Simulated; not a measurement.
# Cl6N6Ti6, r2SCAN: a self-consistent calculation at fixed positions

Program: an electronic-structure code (development build), plane waves with its own PAW datasets. The cell is a slab in vacuum. It was generated, and needn't be a real material.

## Input

Lengths are in Å, energies in eV and positions fractional. Keys for the starting density, mixing and convergence are left out.

```yaml
crystal:
  lattice:
    - [3.957013, 0.0, 0.0]
    - [-0.026303, 3.209124, 0.0]
    - [0.0, 0.0, 31.981537]
  atoms:
    - { symbol: Cl, position: [0.002565, 0.948352, 0.205093] }
    - { symbol: Cl, position: [0.024243, 0.862643, 0.447427] }
    - { symbol: Cl, position: [0.021329, 0.820777, 0.694965] }
    - { symbol: Cl, position: [0.508205, 0.490921, 0.043385] }
    - { symbol: Cl, position: [0.521432, 0.452396, 0.285744] }
    - { symbol: Cl, position: [0.54027, 0.357903, 0.535038] }
    - { symbol: "N", position: [0.99752, 0.956259, 0.108471] }
    - { symbol: "N", position: [0.018986, 0.894747, 0.355457] }
    - { symbol: "N", position: [0.985126, 0.824945, 0.599332] }
    - { symbol: "N", position: [0.49896, 0.498799, 0.13194] }
    - { symbol: "N", position: [0.494714, 0.385658, 0.383748] }
    - { symbol: "N", position: [0.516617, 0.352676, 0.625983] }
    - { symbol: Ti, position: [0.00409, 0.450388, 0.147333], spin: 1.0 }
    - { symbol: Ti, position: [0.023333, 0.336142, 0.393714], spin: 1.0 }
    - { symbol: Ti, position: [0.00588, 0.292589, 0.636139], spin: 1.0 }
    - { symbol: Ti, position: [0.514083, 0.969828, 0.097906], spin: 1.0 }
    - { symbol: Ti, position: [0.481291, 0.933183, 0.342352], spin: 1.0 }
    - { symbol: Ti, position: [0.5165, 0.823219, 0.588587], spin: 1.0 }
kpoints:
  mp_grid: { grid: [5, 6, 1], shift: [0.5, 0.5, 0.0] }
magnetization:
  spin_polarized: true
scf:
  occupations: { method: methfessel_paxton, width: 0.0521 }
hamiltonian:
  pseudopotentials: { kind: paw }
  xc: r2scan
basis:
  ecutwfc: 500
```

## Result

- Free energy: -23867.7533 eV per cell, -1325.9863 eV per atom (its zero depends on the PAW datasets)
- Energy extrapolated to zero smearing: -23867.7533 eV per cell
- Valence electrons: 144
- k-points at the start of the run: 15
- Spin: collinear, with every site's spin moment under 0.01 μB

Electrons near each atom are the smooth valence density's integral over a sphere (radii in Å: Cl 1.28, N 1.02, Ti 1.40). The spheres may overlap, only waves up to 11 Å⁻¹ are summed, and the values aren't ionic charges.

| Atom | Electrons |
|---|---|
| Cl 1 | 6.26 |
| Cl 2 | 6.32 |
| Cl 3 | 6.24 |
| Cl 4 | 6.31 |
| Cl 5 | 6.27 |
| Cl 6 | 6.33 |
| N 7 | 5.03 |
| N 8 | 5.07 |
| N 9 | 5.09 |
| N 10 | 5.10 |
| N 11 | 5.01 |
| N 12 | 5.05 |
| Ti 13 | 11.42 |
| Ti 14 | 11.79 |
| Ti 15 | 11.60 |
| Ti 16 | 11.87 |
| Ti 17 | 11.53 |
| Ti 18 | 11.80 |

Long-wave Fourier components of the smooth valence density, as its integral over the cell times exp(-iG·r), in electrons:

| h k l | d, Å | Re | Im |
|---|---|---|---|
| 0 0 1 | 31.982 | -32.6 | -35.6 |
| 0 0 2 | 15.991 | 3.92 | -39.2 |
| 0 0 3 | 10.661 | 19.6 | -15.1 |
| 0 0 4 | 7.995 | -62.0 | -12.1 |
| 0 0 5 | 6.396 | 9.84 | 13.7 |
| 0 0 6 | 5.330 | -6.34 | 8.32 |
| 0 0 7 | 4.569 | -1.86 | 2.65 |
| 0 0 8 | 3.998 | 16.8 | 7.70 |
| 1 0 0 | 3.957 | 0.07 | -0.31 |
| 1 0 1 | 3.927 | -7.25 | 5.59 |
| 1 0 -1 | 3.927 | -3.41 | -3.34 |
| 1 0 2 | 3.841 | -6.29 | 1.13 |
| 1 0 -2 | 3.841 | -16.2 | 2.39 |
| 1 0 3 | 3.710 | -11.4 | -11.2 |

This state isn't known to be the ground state.
